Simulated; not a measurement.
# Al2Ag2Te4, PBE: a self-consistent calculation at fixed positions

Program: an electronic-structure code (development build), plane waves with its own PAW datasets. The cell is strained, with displaced atoms. It was generated, and needn't be a real material.

## Input

Lengths are in Å, energies in eV and positions fractional. Keys for the starting density, mixing and convergence are left out.

```yaml
crystal:
  lattice:
    - [0.017551, 6.371817, 0.091706]
    - [6.54864, 0.017551, 0.038447]
    - [3.246974, 3.108527, -5.882491]
  atoms:
    - { symbol: Al, position: [0.483135, 0.505307, 0.992472] }
    - { symbol: Al, position: [0.260839, 0.749685, 0.497516] }
    - { symbol: Ag, position: [0.98731, 0.99692, 0.030565] }
    - { symbol: Ag, position: [0.730212, 0.232707, 0.528108] }
    - { symbol: Te, position: [0.407307, 0.377674, 0.756203] }
    - { symbol: Te, position: [0.615993, 0.144398, 0.257509] }
    - { symbol: Te, position: [0.862245, 0.852441, 0.747062] }
    - { symbol: Te, position: [0.149034, 0.638743, 0.223332] }
kpoints:
  mp_grid: { grid: [3, 3, 3], shift: [0.0, 0.0, 0.5] }
magnetization:
  spin_polarized: false
scf:
  occupations: { method: fermi_dirac }
  lower_state_search: "off"
hamiltonian:
  pseudopotentials: { kind: paw }
  xc: pbe
basis:
  ecutwfc: 420
```

## Result

- Free energy: -44178.0120 eV per cell, -5522.2515 eV per atom (its zero depends on the PAW datasets)
- Energy extrapolated to zero smearing: -44178.0119 eV per cell
- Valence electrons: 108
- k-points at the start of the run: 14
- Spin: not polarised

Electrons near each atom are the smooth valence density's integral over a sphere (radii in Å: Al 1.40, Ag 1.40, Te 1.40). The spheres may overlap, only waves up to 11 Å⁻¹ are summed, and the values aren't ionic charges.

| Atom | Electrons |
|---|---|
| Al 1 | 2.18 |
| Al 2 | 1.82 |
| Ag 3 | 18.05 |
| Ag 4 | 18.17 |
| Te 5 | 14.28 |
| Te 6 | 14.19 |
| Te 7 | 14.18 |
| Te 8 | 14.21 |

Long-wave Fourier components of the smooth valence density, as the integral over the cell of the density times exp(-iG·r), in electrons:

| h k l | d, Å | Re | Im |
|---|---|---|---|
| 0 0 1 | 5.945 | 1.90 | 0.00 |
| 0 1 0 | 5.765 | 14.8 | -13.4 |
| 0 1 1 | 5.707 | 11.6 | 12.4 |
| 1 0 0 | 5.684 | 8.13 | 17.0 |
| 1 0 1 | 5.549 | 10.7 | -20.1 |
| 1 1 1 | 4.578 | 0.67 | -4.14 |
| 1 -1 0 | 4.554 | 0.02 | -3.47 |
| 1 1 0 | 3.679 | 33.2 | 47.8 |
| 1 -1 -1 | 3.637 | 26.9 | -36.6 |
| 1 -1 1 | 3.594 | 30.0 | 38.8 |
| 1 1 2 | 3.577 | 28.1 | -47.6 |
| 1 0 -1 | 3.410 | 21.1 | -10.6 |
| 0 1 -1 | 3.409 | 8.45 | 17.8 |
| 0 1 2 | 3.373 | 14.2 | -16.0 |

This state isn't known to be the ground state.
